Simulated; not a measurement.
# PdNa2Br6, r2SCAN0: a self-consistent calculation at fixed positions

Program: an electronic-structure code (development build), plane waves with its own PAW datasets. The cell is a known structure type with other elements put in, at an estimated volume. It was generated, and needn't be a real material.

## Input

Lengths are in Å, energies in eV and positions fractional. Keys for the starting density, mixing and convergence are left out.

```yaml
crystal:
  lattice:
    - [0.0, 4.811302, 4.811302]
    - [4.811302, 0.0, 4.811302]
    - [4.811302, 4.811302, 0.0]
  atoms:
    - { symbol: Pd, position: [0.0, 0.0, 0.0] }
    - { symbol: Na, position: [0.25, 0.25, 0.25] }
    - { symbol: Na, position: [0.75, 0.75, 0.75] }
    - { symbol: Br, position: [0.75, 0.25, 0.25] }
    - { symbol: Br, position: [0.25, 0.75, 0.25] }
    - { symbol: Br, position: [0.25, 0.75, 0.75] }
    - { symbol: Br, position: [0.75, 0.25, 0.75] }
    - { symbol: Br, position: [0.25, 0.25, 0.75] }
    - { symbol: Br, position: [0.75, 0.75, 0.25] }
kpoints:
  mp_grid: { grid: [2, 2, 2], shift: [0, 0, 0] }
magnetization:
  spin_polarized: false
scf:
  occupations: { method: fermi_dirac }
hamiltonian:
  pseudopotentials: { kind: paw }
  xc: r2scan0
basis:
  ecutwfc: 500
```

## Result

The hybrid ran on the mesh above. Its free energy and density were then corrected to a 3×3×3 mesh, by adding the change that an r2SCAN run showed between the two meshes.

- Free energy: -26722.7416 eV per cell, -2969.1935 eV per atom (its zero depends on the PAW datasets)
- Valence electrons: 78
- k-points at the start of the run: 3
- Spin: not polarised

Electrons near each atom are the smooth valence density's integral over a sphere (radii in Å: Pd 1.40, Na 1.40, Br 1.40). The spheres may overlap, only waves up to 11 Å⁻¹ are summed, and the values aren't ionic charges.

| Atom | Electrons |
|---|---|
| Pd 1 | 17.60 |
| Na 2 | 8.08 |
| Na 3 | 8.08 |
| Br 4 | 6.16 |
| Br 5 | 6.16 |
| Br 6 | 6.16 |
| Br 7 | 6.16 |
| Br 8 | 6.16 |
| Br 9 | 6.16 |

Long-wave Fourier components of the smooth valence density, as its integral over the cell times exp(-iG·r), in electrons:

| h k l | d, Å | Re | Im |
|---|---|---|---|
| 0 0 1 | 5.556 | 15.6 | 0.00 |
| 0 1 0 | 5.556 | 15.6 | 0.00 |
| 1 0 0 | 5.556 | 15.6 | 0.00 |
| 1 1 1 | 5.556 | 15.6 | 0.00 |
| 0 1 1 | 4.811 | 9.36 | 0.00 |
| 1 0 1 | 4.811 | 9.36 | 0.00 |
| 1 1 0 | 4.811 | 9.36 | 0.00 |
| 0 1 -1 | 3.402 | 19.1 | 0.00 |
| 1 0 -1 | 3.402 | 19.1 | 0.00 |
| 1 1 2 | 3.402 | 19.1 | 0.00 |
| 1 2 1 | 3.402 | 19.1 | 0.00 |
| 1 -1 0 | 3.402 | 19.1 | 0.00 |
| 2 1 1 | 3.402 | 19.1 | 0.00 |
| 0 1 2 | 2.901 | 11.3 | 0.00 |

This state isn't known to be the ground state.
